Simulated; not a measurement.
# Ag2AsKP4, PBE: a self-consistent calculation at fixed positions

Program: an electronic-structure code (development build), plane waves with its own PAW datasets. The cell is a known structure type with other elements put in, then strained and with its atoms displaced. It was generated, and needn't be a real material.

## Input

Lengths are in Å, energies in eV and positions fractional. Keys for the starting density, mixing and convergence are left out.

```yaml
crystal:
  lattice:
    - [-3.242822, 3.175173, 3.873116]
    - [3.360119, -3.141051, 3.942452]
    - [3.235032, 3.133262, -3.844672]
  atoms:
    - { symbol: Ag, position: [0.253787, 0.75339, 0.506462] }
    - { symbol: Ag, position: [0.75433, 0.250753, 0.499033] }
    - { symbol: As, position: [0.00194, 0.995989, 0.996499] }
    - { symbol: K, position: [0.501365, 0.498983, 0.99901] }
    - { symbol: P, position: [0.029473, 0.692084, 0.998657] }
    - { symbol: P, position: [0.303261, 0.304574, 0.339525] }
    - { symbol: P, position: [0.695922, 0.035042, 0.004077] }
    - { symbol: P, position: [0.974476, 0.964824, 0.667083] }
kpoints:
  mp_grid: { grid: [4, 4, 4], shift: [0.5, 0.0, 0.5] }
magnetization:
  spin_polarized: false
scf:
  occupations: { method: fermi_dirac }
  lower_state_search: "off"
hamiltonian:
  pseudopotentials: { kind: paw }
  xc: pbe
basis:
  ecutwfc: 420
```

## Result

- Free energy: -24588.2911 eV per cell, -3073.5364 eV per atom (its zero depends on the PAW datasets)
- Energy extrapolated to zero smearing: -24588.2124 eV per cell
- Valence electrons: 82
- k-points at the start of the run: 32
- Spin: not polarised

Electrons near each atom are the smooth valence density's integral over a sphere (radii in Å: Ag 1.40, As 1.40, K 1.40, P 1.39). The spheres may overlap, only waves up to 11 Å⁻¹ are summed, and the values aren't ionic charges.

| Atom | Electrons |
|---|---|
| Ag 1 | 18.09 |
| Ag 2 | 18.07 |
| As 3 | 16.49 |
| K 4 | 7.90 |
| P 5 | 5.17 |
| P 6 | 5.06 |
| P 7 | 5.13 |
| P 8 | 5.44 |

Long-wave Fourier components of the smooth valence density, as its integral over the cell times exp(-iG·r), in electrons:

| h k l | d, Å | Re | Im |
|---|---|---|---|
| 0 1 0 | 5.114 | 10.4 | 0.25 |
| 1 0 -1 | 4.966 | 9.16 | -0.22 |
| 1 0 0 | 4.930 | 10.2 | -0.18 |
| 0 1 -1 | 4.887 | 10.6 | 0.06 |
| 1 -1 0 | 4.564 | -9.30 | -0.36 |
| 0 0 1 | 4.552 | -9.21 | 0.87 |
| 1 1 -1 | 3.906 | -13.2 | 0.44 |
| 1 -1 -1 | 3.296 | 38.2 | -0.65 |
| 1 -1 1 | 3.154 | 37.8 | -0.87 |
| 1 1 0 | 3.005 | 40.1 | 4.50 |
| 0 2 -1 | 2.989 | 40.1 | -5.33 |
| 2 0 -1 | 2.947 | 39.5 | -6.57 |
| 1 1 -2 | 2.926 | 39.1 | 4.62 |
| 0 1 1 | 2.762 | 3.12 | 3.70 |

This state isn't known to be the ground state.
